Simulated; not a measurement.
# Li2O4H6, a composed functional: a self-consistent calculation at fixed positions

Program: an electronic-structure code (development build), plane waves with its own PAW datasets. The cell is strained, with displaced atoms. It was generated, and needn't be a real material.

## Input

Lengths are in Å, energies in eV and positions fractional. Keys for the starting density, mixing and convergence are left out.

```yaml
crystal:
  lattice:
    - [3.779235, 4.128157, -0.091003]
    - [3.738854, -4.092104, 0.045656]
    - [1.131933, 0.054707, -3.10622]
  atoms:
    - { symbol: Li, position: [0.351194, 0.651331, 0.49489] }
    - { symbol: Li, position: [0.652303, 0.346862, 0.502164] }
    - { symbol: O, position: [0.287324, 0.283385, 0.610644] }
    - { symbol: O, position: [0.709755, 0.709507, 0.400744] }
    - { symbol: O, position: [0.208836, 0.792683, 0.999952] }
    - { symbol: O, position: [0.793356, 0.205817, 0.006385] }
    - { symbol: H, position: [0.263252, 0.262976, 0.327504] }
    - { symbol: H, position: [0.732926, 0.731392, 0.673516] }
    - { symbol: H, position: [0.247643, 0.976848, 0.857739] }
    - { symbol: H, position: [0.022007, 0.756292, 0.131724] }
    - { symbol: H, position: [0.760235, 0.023615, 0.141353] }
    - { symbol: H, position: [0.976093, 0.244833, 0.863217] }
kpoints:
  mp_grid: { grid: [4, 4, 6], shift: [0.5, 0.0, 0.5] }
magnetization:
  spin_polarized: false
scf:
  occupations: { method: fermi_dirac }
  lower_state_search: "off"
hamiltonian:
  pseudopotentials: { kind: paw }
  xc: { exchange: { pbe: 0.79, slater: 0.21 }, correlation: pbesol }
total_charge: -2
basis:
  ecutwfc: 420
```

## Result

- Free energy: -2755.0935 eV per cell, -229.5911 eV per atom (its zero depends on the PAW datasets)
- Energy extrapolated to zero smearing: -2755.0715 eV per cell
- Valence electrons: 38
- k-points at the start of the run: 48
- Spin: not polarised

Electrons near each atom are the smooth valence density's integral over a sphere (radii in Å: Li 1.40, O 0.95, H 0.66). The spheres may overlap, only waves up to 11 Å⁻¹ are summed, and the values aren't ionic charges.

| Atom | Electrons |
|---|---|
| Li 1 | 3.70 |
| Li 2 | 3.70 |
| O 3 | 5.86 |
| O 4 | 5.89 |
| O 5 | 6.03 |
| O 6 | 6.05 |
| H 7 | 1.00 |
| H 8 | 1.08 |
| H 9 | 0.98 |
| H 10 | 0.98 |
| H 11 | 1.01 |
| H 12 | 1.02 |

Long-wave Fourier components of the smooth valence density, as its integral over the cell times exp(-iG·r), in electrons:

| h k l | d, Å | Re | Im |
|---|---|---|---|
| 0 1 0 | 5.355 | -0.98 | -0.06 |
| 1 0 0 | 5.344 | -1.20 | -0.01 |
| 1 -1 0 | 4.108 | 1.31 | -0.02 |
| 1 1 0 | 3.524 | 4.24 | -0.36 |
| 0 0 1 | 3.098 | -1.08 | 0.05 |
| 1 0 1 | 3.089 | 12.4 | -0.29 |
| 0 1 1 | 3.019 | 11.9 | -0.11 |
| 1 1 1 | 2.875 | 11.0 | -0.20 |
| 0 2 0 | 2.678 | -16.8 | -0.45 |
| 2 0 0 | 2.672 | -16.7 | 0.02 |
| 1 -2 0 | 2.555 | -5.49 | 0.08 |
| 2 -1 0 | 2.551 | -5.71 | 0.06 |
| 1 -1 1 | 2.513 | -12.3 | 0.48 |
| 0 1 -1 | 2.437 | 1.82 | -0.12 |

This state isn't known to be the ground state.
